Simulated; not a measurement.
# Si8Y, r2SCAN: a self-consistent calculation at fixed positions

Program: an electronic-structure code (development build), plane waves with its own PAW datasets. The system is an isolated atom, molecule or cluster in a periodic box.

## Input

Lengths are in Å, energies in eV and positions fractional. Keys for the starting density, mixing and convergence are left out.

```yaml
crystal:
  lattice:
    - [14.334346, 0.0, 0.0]
    - [0.0, 14.334346, 0.0]
    - [0.0, 0.0, 14.334346]
  atoms:
    - { symbol: Si, position: [0.358159511, 0.358159511, 0.587264801] }
    - { symbol: Si, position: [0.358159511, 0.358159511, 0.412735199] }
    - { symbol: Si, position: [0.641840489, 0.358159511, 0.587264801] }
    - { symbol: Si, position: [0.641840489, 0.358159511, 0.412735199] }
    - { symbol: Si, position: [0.358159511, 0.641840489, 0.587264801] }
    - { symbol: Si, position: [0.358159511, 0.641840489, 0.412735199] }
    - { symbol: Si, position: [0.641840489, 0.641840489, 0.587264801] }
    - { symbol: "Y", position: [0.5, 0.5, 0.5] }
    - { symbol: Si, position: [0.641840489, 0.641840489, 0.412735199] }
kpoints:
  mp_grid: { grid: [1, 1, 1], shift: [0.0, 0.0, 0.0] }
magnetization:
  spin_polarized: false
scf:
  occupations: { method: gaussian, width: 0.0106 }
  lower_state_search: "off"
hamiltonian:
  pseudopotentials: { kind: paw }
  xc: r2scan
basis:
  ecutwfc: 500
```

## Result

- Free energy: -8952.0640 eV per cell, -994.6738 eV per atom (its zero depends on the PAW datasets)
- Energy extrapolated to zero smearing: -8952.0592 eV per cell
- Valence electrons: 43
- k-points at the start of the run: 1
- Spin: not polarised

Electrons near each atom are the smooth valence density's integral over a sphere (radii in Å: Si 1.40, Y 1.40). The spheres may overlap, only waves up to 11 Å⁻¹ are summed, and the values aren't ionic charges.

| Atom | Electrons |
|---|---|
| Si 1 | 2.78 |
| Si 2 | 2.78 |
| Si 3 | 2.78 |
| Si 4 | 2.78 |
| Si 5 | 2.78 |
| Si 6 | 2.78 |
| Si 7 | 2.78 |
| Y 8 | 8.69 |
| Si 9 | 2.78 |

Long-wave Fourier components of the smooth valence density, as its integral over the cell times exp(-iG·r), in electrons:

| h k l | d, Å | Re | Im |
|---|---|---|---|
| 0 0 1 | 14.334 | -36.1 | 0.00 |
| 0 1 0 | 14.334 | -29.5 | 0.00 |
| 1 0 0 | 14.334 | -29.5 | 0.00 |
| 0 1 1 | 10.136 | 25.2 | 0.00 |
| 0 1 -1 | 10.136 | 25.2 | 0.00 |
| 1 0 1 | 10.136 | 25.2 | 0.00 |
| 1 0 -1 | 10.136 | 25.2 | 0.00 |
| 1 1 0 | 10.136 | 21.3 | 0.00 |
| 1 -1 0 | 10.136 | 21.3 | 0.00 |
| 1 1 1 | 8.276 | -18.6 | 0.00 |
| 1 1 -1 | 8.276 | -18.6 | 0.00 |
| 1 -1 1 | 8.276 | -18.6 | 0.00 |
| 1 -1 -1 | 8.276 | -18.6 | 0.00 |
| 0 0 2 | 7.167 | 20.7 | 0.00 |

This state isn't known to be the ground state.
